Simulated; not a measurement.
# P3F3O3Mo, r2SCAN with spin-orbit coupling: a self-consistent calculation at fixed positions

Program: an electronic-structure code (development build), plane waves with its own PAW datasets. The cell is a known structure type with other elements put in, then strained and with its atoms displaced. It was generated, and needn't be a real material.

## Input

Lengths are in Å, energies in eV and positions fractional. Keys for the starting density, mixing and convergence are left out.

```yaml
crystal:
  lattice:
    - [-0.005339, -3.222414, 4.60956]
    - [2.703732, -1.731529, -4.618326]
    - [5.807286, 0.003566, -0.004262]
  atoms:
    - { symbol: P, position: [0.224104, 0.471412, 0.28349] }
    - { symbol: F, position: [0.836401, 0.982653, 0.675996] }
    - { symbol: F, position: [0.351467, 0.178391, 0.712954] }
    - { symbol: F, position: [0.138536, 0.50965, 0.679445] }
    - { symbol: O, position: [0.262314, 0.153623, 0.145642] }
    - { symbol: O, position: [0.696122, 0.942916, 0.175309] }
    - { symbol: O, position: [0.887704, 0.575509, 0.166164] }
    - { symbol: Mo, position: [0.012055, 0.01178, 0.99663] }
    - { symbol: P, position: [0.743621, 0.481134, 0.77959] }
    - { symbol: P, position: [0.47382, 0.994357, 0.482715] }
kpoints:
  mp_grid: { grid: [4, 5, 4], shift: [0.5, 0.5, 0.0] }
magnetization:
  noncollinear: true
  spin_orbit: true
scf:
  occupations: { method: fermi_dirac }
hamiltonian:
  pseudopotentials: { kind: paw_fr }
  xc: r2scan
total_charge: -1
basis:
  ecutwfc: 500
```

## Result

- Free energy: -11352.5285 eV per cell, -1135.2528 eV per atom (its zero depends on the PAW datasets)
- Energy extrapolated to zero smearing: -11352.4029 eV per cell
- Valence electrons: 69
- k-points at the start of the run: 40
- Spin: spinor wavefunctions, with every site's spin moment under 0.01 μB

Electrons near each atom are the smooth valence density's integral over a sphere (radii in Å: P 1.39, F 0.96, O 0.95, Mo 1.40). The spheres may overlap, only waves up to 11 Å⁻¹ are summed, and the values aren't ionic charges.

| Atom | Electrons |
|---|---|
| P 1 | 3.96 |
| F 2 | 6.73 |
| F 3 | 6.78 |
| F 4 | 6.74 |
| O 5 | 5.80 |
| O 6 | 5.67 |
| O 7 | 5.65 |
| Mo 8 | 14.11 |
| P 9 | 3.98 |
| P 10 | 3.98 |

Long-wave Fourier components of the smooth valence density, as its integral over the cell times exp(-iG·r), in electrons:

| h k l | d, Å | Re | Im |
|---|---|---|---|
| 0 0 1 | 4.837 | 8.77 | 3.68 |
| 1 0 0 | 4.637 | 13.1 | -2.47 |
| 0 1 1 | 4.614 | 13.1 | -0.90 |
| 1 -1 0 | 4.614 | 11.8 | 0.60 |
| 0 1 0 | 4.065 | 12.8 | -5.85 |
| 1 -1 -1 | 4.041 | 13.0 | -6.45 |
| 1 0 1 | 4.034 | 12.8 | 3.44 |
| 1 0 -1 | 2.923 | 4.12 | 0.42 |
| 1 -1 1 | 2.909 | 7.95 | -3.76 |
| 0 1 2 | 2.900 | 6.56 | -1.38 |
| 1 1 1 | 2.821 | -1.23 | -1.81 |
| 1 -2 -1 | 2.812 | 2.18 | -2.67 |
| 2 -1 0 | 2.812 | -0.81 | 2.36 |
| 0 1 -1 | 2.504 | 2.24 | -0.35 |

A later search on this cell and these settings reached a state 36 meV per atom lower, so the state above isn't the ground state.
